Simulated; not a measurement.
# AuCrS2, HSE06: a self-consistent calculation at fixed positions

Program: an electronic-structure code (development build), plane waves with its own PAW datasets. The cell matches entry 1510099 of the Crystallography Open Database, at 1.003 times its volume per atom.

## Input

Lengths are in Å, energies in eV and positions fractional. Keys for the starting density, mixing and convergence are left out.

```yaml
crystal:
  lattice:
    - [1.742639, 3.018339, 0.0]
    - [-1.742639, 3.018339, 0.0]
    - [-1.742639, 1.00611, 7.160447]
  atoms:
    - { symbol: Au, position: [0.8327, 0.3346, 0.4982] }
    - { symbol: Cr, position: [0.3333, 0.3334, 0.9999], spin: 3.0 }
    - { symbol: S, position: [0.9403, 0.1194, 0.821] }
    - { symbol: S, position: [0.7253, 0.5494, 0.176] }
kpoints:
  mp_grid: { grid: [4, 4, 2], shift: [0, 0, 0] }
magnetization:
  spin_polarized: true
scf:
  occupations: { method: fermi_dirac, width: 0.0249 }
hamiltonian:
  pseudopotentials: { kind: paw }
  xc: hse06
basis:
  ecutwfc: 420
```

## Result

The hybrid ran on the mesh above. Its free energy and density were then corrected to a 6×6×3 mesh, by adding the change that a PBE run showed between the two meshes.

- Free energy: -18336.9932 eV per cell, -4584.2483 eV per atom (its zero depends on the PAW datasets)
- Valence electrons: 45
- k-points at the start of the run: 14
- Spin: collinear
- Total spin moment of the cell: about 3.0 μB

Electrons near each atom are the smooth valence density's integral over a sphere (radii in Å: Au 1.40, Cr 1.40, S 1.32). The spheres may overlap, only waves up to 11 Å⁻¹ are summed, and the values aren't ionic charges. The spin moments are the program's own, from other spheres that don't overlap.

| Atom | Electrons | Spin moment, μB |
|---|---|---|
| Au 1 | 17.90 | -0.01 |
| Cr 2 | 13.50 | 2.79 |
| S 3 | 5.59 | -0.07 |
| S 4 | 5.60 | -0.07 |

Long-wave Fourier components of the smooth valence density, as its integral over the cell times exp(-iG·r), in electrons:

| h k l | d, Å | Re | Im |
|---|---|---|---|
| 0 0 1 | 7.160 | 0.07 | -0.14 |
| 0 0 2 | 3.580 | 19.6 | 0.24 |
| 1 0 0 | 2.989 | 3.15 | 5.58 |
| 1 1 0 | 2.989 | 3.15 | -5.58 |
| 0 1 1 | 2.989 | 3.16 | 5.57 |
| 0 1 0 | 2.906 | -10.9 | -18.6 |
| 1 0 -1 | 2.906 | -10.9 | -18.6 |
| 1 1 1 | 2.906 | -10.9 | 18.6 |
| 1 0 1 | 2.631 | -7.46 | -13.2 |
| 1 1 -1 | 2.631 | -7.46 | 13.2 |
| 0 1 2 | 2.631 | -7.46 | -13.2 |
| 0 1 -1 | 2.470 | -0.80 | -1.63 |
| 1 0 -2 | 2.470 | -0.80 | -1.63 |
| 1 1 2 | 2.470 | -0.80 | 1.63 |

This state isn't known to be the ground state. A hybrid can settle in a wrong state on a partly filled d or f shell, so these values are doubtful.
